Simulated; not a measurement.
# La4Pd2O8, a composed functional: a self-consistent calculation at fixed positions

Program: an electronic-structure code (development build), plane waves with its own PAW datasets. The cell is a slab in vacuum. It was generated, and needn't be a real material.

## Input

Lengths are in Å, energies in eV and positions fractional. Keys for the starting density, mixing and convergence are left out.

```yaml
crystal:
  lattice:
    - [4.065768, 0.0, 0.0]
    - [1.926118, 6.20712, 0.0]
    - [0.0, 0.0, 23.57653627]
  atoms:
    - { symbol: La, position: [0.283228, 0.387564, 0.41708661] }
    - { symbol: La, position: [0.138266, 0.582269, 0.57608133] }
    - { symbol: La, position: [0.538773, 0.84952, 0.46393493] }
    - { symbol: La, position: [0.392058, 0.046988, 0.62362675] }
    - { symbol: Pd, position: [0.988224, 0.028161, 0.36218564] }
    - { symbol: Pd, position: [0.837559, 0.218959, 0.51990706] }
    - { symbol: O, position: [0.896705, 0.12734, 0.43940722] }
    - { symbol: O, position: [0.749689, 0.321046, 0.60020908] }
    - { symbol: O, position: [0.482423, 0.026694, 0.36052794] }
    - { symbol: O, position: [0.333533, 0.22133, 0.51965482] }
    - { symbol: O, position: [0.119922, 0.671628, 0.48033827] }
    - { symbol: O, position: [0.967396, 0.865321, 0.63947206] }
    - { symbol: O, position: [0.695101, 0.577256, 0.40119725] }
    - { symbol: O, position: [0.547383, 0.767712, 0.55946461] }
kpoints:
  mp_grid: { grid: [5, 3, 1], shift: [0.0, 0.5, 0.0] }
magnetization:
  spin_polarized: false
scf:
  occupations: { method: cold, width: 0.0132 }
  lower_state_search: "off"
hamiltonian:
  pseudopotentials: { kind: paw }
  xc:
    exchange: { pbe: { weight: 1.0, kappa: 0.537, mu: 0.2143 } }
    correlation: lyp
efield:
  axis: 3
  dipole_correction: true
  amplitude: -0.207
basis:
  ecutwfc: 420
```

## Result

- Free energy: -43385.4900 eV per cell, -3098.9636 eV per atom (its zero depends on the PAW datasets)
- Energy extrapolated to zero smearing: -43385.4897 eV per cell
- Valence electrons: 128
- k-points at the start of the run: 8
- Spin: not polarised

Electrons near each atom are the smooth valence density's integral over a sphere (radii in Å: La 1.40, Pd 1.40, O 0.95). The spheres may overlap, only waves up to 11 Å⁻¹ are summed, and the values aren't ionic charges.

| Atom | Electrons |
|---|---|
| La 1 | 8.30 |
| La 2 | 8.36 |
| La 3 | 8.43 |
| La 4 | 8.28 |
| Pd 5 | 17.39 |
| Pd 6 | 17.69 |
| O 7 | 5.75 |
| O 8 | 5.62 |
| O 9 | 5.59 |
| O 10 | 5.71 |
| O 11 | 5.76 |
| O 12 | 5.66 |
| O 13 | 5.66 |
| O 14 | 5.75 |

Long-wave Fourier components of the smooth valence density, as its integral over the cell times exp(-iG·r), in electrons:

| h k l | d, Å | Re | Im |
|---|---|---|---|
| 0 0 1 | 23.576 | -107 | -6.61 |
| 0 0 2 | 11.788 | 56.2 | 7.59 |
| 0 0 3 | 7.859 | -5.59 | -1.73 |
| 0 1 0 | 6.207 | 22.8 | -13.2 |
| 0 1 1 | 6.003 | -17.5 | 4.30 |
| 0 1 -1 | 6.003 | -10.8 | 20.1 |
| 0 0 4 | 5.894 | -20.0 | -6.88 |
| 0 1 2 | 5.492 | -1.36 | 0.26 |
| 0 1 -2 | 5.492 | -7.76 | -19.5 |
| 0 1 3 | 4.871 | 18.7 | 1.90 |
| 0 1 -3 | 4.871 | 16.6 | 11.7 |
| 0 0 5 | 4.715 | 15.9 | 12.2 |
| 0 1 4 | 4.274 | -21.0 | -7.69 |
| 0 1 -4 | 4.274 | -7.31 | -2.30 |

This state isn't known to be the ground state.
